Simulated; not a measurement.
# PdRb2Br6, r2SCAN: a self-consistent calculation at fixed positions

Program: an electronic-structure code (development build), plane waves with its own PAW datasets. The cell is a known structure type with other elements put in, at an estimated volume. It was generated, and needn't be a real material.

## Input

Lengths are in Å, energies in eV and positions fractional. Keys for the starting density, mixing and convergence are left out.

```yaml
crystal:
  lattice:
    - [0.0, 5.15331881, 5.15331881]
    - [5.15331881, 0.0, 5.15331881]
    - [5.15331881, 5.15331881, 0.0]
  atoms:
    - { symbol: Pd, position: [0.0, 0.0, 0.0] }
    - { symbol: Rb, position: [0.25, 0.25, 0.25] }
    - { symbol: Rb, position: [0.75, 0.75, 0.75] }
    - { symbol: Br, position: [0.76, 0.24, 0.24] }
    - { symbol: Br, position: [0.24, 0.76, 0.24] }
    - { symbol: Br, position: [0.24, 0.76, 0.76] }
    - { symbol: Br, position: [0.76, 0.24, 0.76] }
    - { symbol: Br, position: [0.24, 0.24, 0.76] }
    - { symbol: Br, position: [0.76, 0.76, 0.24] }
kpoints:
  mp_grid: { grid: [3, 3, 3], shift: [0.0, 0.0, 0.0] }
magnetization:
  spin_polarized: false
scf:
  occupations: { method: gaussian, width: 0.1304 }
  lower_state_search: "off"
hamiltonian:
  pseudopotentials: { kind: paw }
  xc: r2scan
basis:
  ecutwfc: 500
```

## Result

- Free energy: -30309.2025 eV per cell, -3367.6892 eV per atom (its zero depends on the PAW datasets)
- Energy extrapolated to zero smearing: -30309.2025 eV per cell
- Valence electrons: 78
- k-points at the start of the run: 4
- Spin: not polarised

Electrons near each atom are the smooth valence density's integral over a sphere (radii in Å: Pd 1.40, Rb 1.40, Br 1.40). The spheres may overlap, only waves up to 11 Å⁻¹ are summed, and the values aren't ionic charges.

| Atom | Electrons |
|---|---|
| Pd 1 | 17.37 |
| Rb 2 | 7.45 |
| Rb 3 | 7.45 |
| Br 4 | 6.09 |
| Br 5 | 6.09 |
| Br 6 | 6.09 |
| Br 7 | 6.09 |
| Br 8 | 6.09 |
| Br 9 | 6.09 |

Long-wave Fourier components of the smooth valence density, as its integral over the cell times exp(-iG·r), in electrons:

| h k l | d, Å | Re | Im |
|---|---|---|---|
| 0 1 0 | 5.950 | 17.9 | 0.00 |
| 1 0 0 | 5.950 | 17.9 | 0.00 |
| 1 1 1 | 5.950 | 17.9 | 0.00 |
| 0 0 1 | 5.950 | 17.9 | 0.00 |
| 0 1 1 | 5.153 | 12.4 | 0.00 |
| 1 0 1 | 5.153 | 12.4 | 0.00 |
| 1 1 0 | 5.153 | 12.4 | 0.00 |
| 1 -1 0 | 3.644 | 15.6 | 0.00 |
| 1 2 1 | 3.644 | 15.6 | 0.00 |
| 2 1 1 | 3.644 | 15.6 | 0.00 |
| 0 1 -1 | 3.644 | 15.6 | 0.00 |
| 1 0 -1 | 3.644 | 15.6 | 0.00 |
| 1 1 2 | 3.644 | 15.6 | 0.00 |
| 0 2 1 | 3.108 | 11.5 | 0.00 |

This state isn't known to be the ground state.
